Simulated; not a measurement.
# Hg3Sr3O6, LDA: a self-consistent calculation at fixed positions

Program: an electronic-structure code (development build), plane waves with its own PAW datasets. The cell is strained, with displaced atoms. It was generated, and needn't be a real material.

## Input

Lengths are in Å, energies in eV and positions fractional. Keys for the starting density, mixing and convergence are left out.

```yaml
crystal:
  lattice:
    - [3.801879, -0.000539, -0.00293]
    - [-1.901406, 3.277182, -0.007979]
    - [-0.014516, -0.054025, 18.797151]
  atoms:
    - { symbol: Hg, position: [0.374533, 0.994602, 0.66443] }
    - { symbol: Hg, position: [0.002135, 0.375279, 0.335066] }
    - { symbol: Hg, position: [0.636867, 0.639654, 0.997289] }
    - { symbol: Sr, position: [0.370942, 0.995059, 0.164853] }
    - { symbol: Sr, position: [0.986921, 0.361332, 0.835178] }
    - { symbol: Sr, position: [0.630609, 0.628645, 0.499616] }
    - { symbol: O, position: [0.629255, 0.641852, 0.10464] }
    - { symbol: O, position: [0.378333, 0.01955, 0.767804] }
    - { symbol: O, position: [0.990908, 0.374773, 0.436686] }
    - { symbol: O, position: [0.6459, 0.648349, 0.895364] }
    - { symbol: O, position: [0.008424, 0.369703, 0.230106] }
    - { symbol: O, position: [0.38111, 0.007092, 0.566084] }
kpoints:
  mp_grid: { grid: [6, 6, 1], shift: [0.0, 0.0, 0.0] }
magnetization:
  spin_polarized: false
scf:
  occupations: { method: fermi_dirac }
  lower_state_search: "off"
hamiltonian:
  pseudopotentials: { kind: paw }
  xc: lda
basis:
  ecutwfc: 420
```

## Result

- Free energy: -54236.9332 eV per cell, -4519.7444 eV per atom (its zero depends on the PAW datasets)
- Energy extrapolated to zero smearing: -54236.9332 eV per cell
- Valence electrons: 126
- k-points at the start of the run: 20
- Spin: not polarised

Electrons near each atom are the smooth valence density's integral over a sphere (radii in Å: Hg 1.40, Sr 1.40, O 0.95). The spheres may overlap, only waves up to 11 Å⁻¹ are summed, and the values aren't ionic charges.

| Atom | Electrons |
|---|---|
| Hg 1 | 19.06 |
| Hg 2 | 18.92 |
| Hg 3 | 18.86 |
| Sr 4 | 8.19 |
| Sr 5 | 8.17 |
| Sr 6 | 8.18 |
| O 7 | 5.61 |
| O 8 | 5.64 |
| O 9 | 5.67 |
| O 10 | 5.66 |
| O 11 | 5.62 |
| O 12 | 5.71 |

Long-wave Fourier components of the smooth valence density, as the integral over the cell of the density times exp(-iG·r), in electrons:

| h k l | d, Å | Re | Im |
|---|---|---|---|
| 0 0 1 | 18.797 | -0.34 | 0.38 |
| 0 0 2 | 9.399 | 0.74 | 0.31 |
| 0 0 3 | 6.266 | 16.2 | 1.01 |
| 0 0 4 | 4.699 | -2.32 | 1.32 |
| 0 0 5 | 3.759 | 1.08 | 1.04 |
| 1 -1 0 | 3.289 | -11.3 | 0.80 |
| 1 0 0 | 3.288 | -10.3 | 1.64 |
| 0 1 0 | 3.277 | -9.32 | 1.12 |
| 1 0 -1 | 3.241 | -20.5 | 40.5 |
| 1 -1 1 | 3.241 | 46.7 | 0.70 |
| 1 -1 -1 | 3.239 | 7.44 | 0.69 |
| 1 0 1 | 3.237 | -3.72 | -5.72 |
| 0 1 -1 | 3.231 | -2.48 | -5.42 |
| 0 1 1 | 3.225 | -20.8 | 40.8 |

This state isn't known to be the ground state.
